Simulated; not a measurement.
# Mg2Se2, PBEsol: a self-consistent calculation at fixed positions

Program: an electronic-structure code (development build), plane waves with its own PAW datasets. The cell is a known structure type with other elements put in, then strained and with its atoms displaced. It was generated, and needn't be a real material.

## Input

Lengths are in Å, energies in eV and positions fractional. Keys for the starting density, mixing and convergence are left out.

```yaml
crystal:
  lattice:
    - [3.842951, 0.04484, 0.013785]
    - [-1.882643, 3.348671, -0.041283]
    - [0.022522, -0.064879, 6.306255]
  atoms:
    - { symbol: Mg, position: [0.037174, 0.988681, 0.02299] }
    - { symbol: Mg, position: [0.979119, 0.958608, 0.525123] }
    - { symbol: Se, position: [0.35146, 0.601554, 0.252176] }
    - { symbol: Se, position: [0.63922, 0.348941, 0.73623] }
kpoints:
  mp_grid: { grid: [5, 5, 3], shift: [0.0, 0.0, 0.0] }
magnetization:
  spin_polarized: false
scf:
  occupations: { method: methfessel_paxton, width: 0.0315 }
  lower_state_search: "off"
hamiltonian:
  pseudopotentials: { kind: paw }
  xc: pbesol
basis:
  ecutwfc: 420
```

## Result

- Free energy: -14677.1584 eV per cell, -3669.2896 eV per atom (its zero depends on the PAW datasets)
- Energy extrapolated to zero smearing: -14677.1584 eV per cell
- Valence electrons: 52
- k-points at the start of the run: 38
- Spin: not polarised

Electrons near each atom are the smooth valence density's integral over a sphere (radii in Å: Mg 1.40, Se 1.40). The spheres may overlap, only waves up to 11 Å⁻¹ are summed, and the values aren't ionic charges.

| Atom | Electrons |
|---|---|
| Mg 1 | 8.94 |
| Mg 2 | 9.03 |
| Se 3 | 15.15 |
| Se 4 | 15.17 |

Long-wave Fourier components of the smooth valence density, as its integral over the cell times exp(-iG·r), in electrons:

| h k l | d, Å | Re | Im |
|---|---|---|---|
| 0 0 1 | 6.305 | -1.45 | 0.06 |
| 1 0 0 | 3.372 | -0.01 | -1.17 |
| 0 1 0 | 3.370 | -1.79 | -0.14 |
| 1 -1 0 | 3.305 | 11.4 | -2.78 |
| 0 0 2 | 3.153 | -8.72 | -6.00 |
| 0 1 -1 | 2.998 | -14.3 | -3.12 |
| 1 0 -1 | 2.978 | 18.0 | -2.79 |
| 1 0 1 | 2.969 | -16.9 | -3.53 |
| 1 -1 1 | 2.947 | 21.0 | -2.98 |
| 0 1 1 | 2.947 | 15.9 | 1.85 |
| 1 -1 -1 | 2.907 | -20.9 | 2.10 |
| 0 1 -2 | 2.326 | 24.8 | 6.76 |
| 1 0 -2 | 2.307 | 21.3 | 2.65 |
| 1 -1 2 | 2.300 | 11.2 | -6.23 |

This state isn't known to be the ground state.
